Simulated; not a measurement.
# Cu6S4K2, PBE: a self-consistent calculation at fixed positions

Program: an electronic-structure code (development build), plane waves with its own PAW datasets. The cell is a slab in vacuum. It was generated, and needn't be a real material.

## Input

Lengths are in Å, energies in eV and positions fractional. Keys for the starting density, mixing and convergence are left out.

```yaml
crystal:
  lattice:
    - [7.555384, 0.0, 0.0]
    - [-3.649293, 7.978773, 0.0]
    - [0.0, 0.0, 19.89345098]
  atoms:
    - { symbol: Cu, position: [0.677021, 0.562692, 0.4542142] }
    - { symbol: Cu, position: [0.123946, 0.273922, 0.5781414] }
    - { symbol: S, position: [0.691565, 0.303294, 0.42917754] }
    - { symbol: S, position: [0.289233, 0.678232, 0.4218586] }
    - { symbol: Cu, position: [0.813729, 0.460543, 0.56588318] }
    - { symbol: Cu, position: [0.996308, 0.379581, 0.46981385] }
    - { symbol: K, position: [0.111467, 0.863057, 0.53193774] }
    - { symbol: K, position: [0.692736, 0.978809, 0.50099857] }
    - { symbol: Cu, position: [0.468584, 0.28063, 0.5077266] }
    - { symbol: Cu, position: [0.352547, 0.556167, 0.52725493] }
    - { symbol: S, position: [0.665362, 0.64936, 0.56647992] }
    - { symbol: S, position: [0.136376, 0.193841, 0.46295103] }
kpoints:
  mp_grid: { grid: [3, 3, 1], shift: [0.5, 0.5, 0.0] }
magnetization:
  spin_polarized: false
scf:
  occupations: { method: fermi_dirac }
hamiltonian:
  pseudopotentials: { kind: paw }
  xc: pbe
basis:
  ecutwfc: 420
efield:
  axis: 3
  dipole_correction: true
```

## Result

- Free energy: -46433.3448 eV per cell, -3869.4454 eV per atom (its zero depends on the PAW datasets)
- Energy extrapolated to zero smearing: -46433.2126 eV per cell
- Valence electrons: 156
- k-points at the start of the run: 5
- Spin: not polarised

Electrons near each atom are the smooth valence density's integral over a sphere (radii in Å: Cu 1.40, S 1.32, K 1.40). The spheres may overlap, only waves up to 11 Å⁻¹ are summed, and the values aren't ionic charges.

| Atom | Electrons |
|---|---|
| Cu 1 | 18.31 |
| Cu 2 | 18.18 |
| S 3 | 5.29 |
| S 4 | 5.04 |
| Cu 5 | 18.22 |
| Cu 6 | 18.51 |
| K 7 | 7.83 |
| K 8 | 7.84 |
| Cu 9 | 18.41 |
| Cu 10 | 18.35 |
| S 11 | 5.30 |
| S 12 | 5.23 |

Long-wave Fourier components of the smooth valence density, as the integral over the cell of the density times exp(-iG·r), in electrons:

| h k l | d, Å | Re | Im |
|---|---|---|---|
| 0 0 1 | 19.893 | -147 | 9.07 |
| 0 0 2 | 9.947 | 122 | -15.9 |
| 0 1 0 | 7.979 | -63.4 | -33.2 |
| 0 1 1 | 7.405 | 65.0 | 28.1 |
| 0 1 -1 | 7.405 | 53.8 | 34.2 |
| 1 0 0 | 6.871 | 2.13 | 5.07 |
| 1 -1 0 | 6.786 | 12.2 | 2.20 |
| 0 0 3 | 6.631 | -88.5 | 18.7 |
| 1 0 1 | 6.494 | 3.65 | 1.05 |
| 1 0 -1 | 6.494 | -4.85 | -10.3 |
| 1 -1 1 | 6.423 | -13.7 | 3.33 |
| 1 -1 -1 | 6.423 | -9.60 | -6.88 |
| 0 1 2 | 6.224 | -57.7 | -20.3 |
| 0 1 -2 | 6.224 | -39.2 | -30.6 |

This state isn't known to be the ground state.
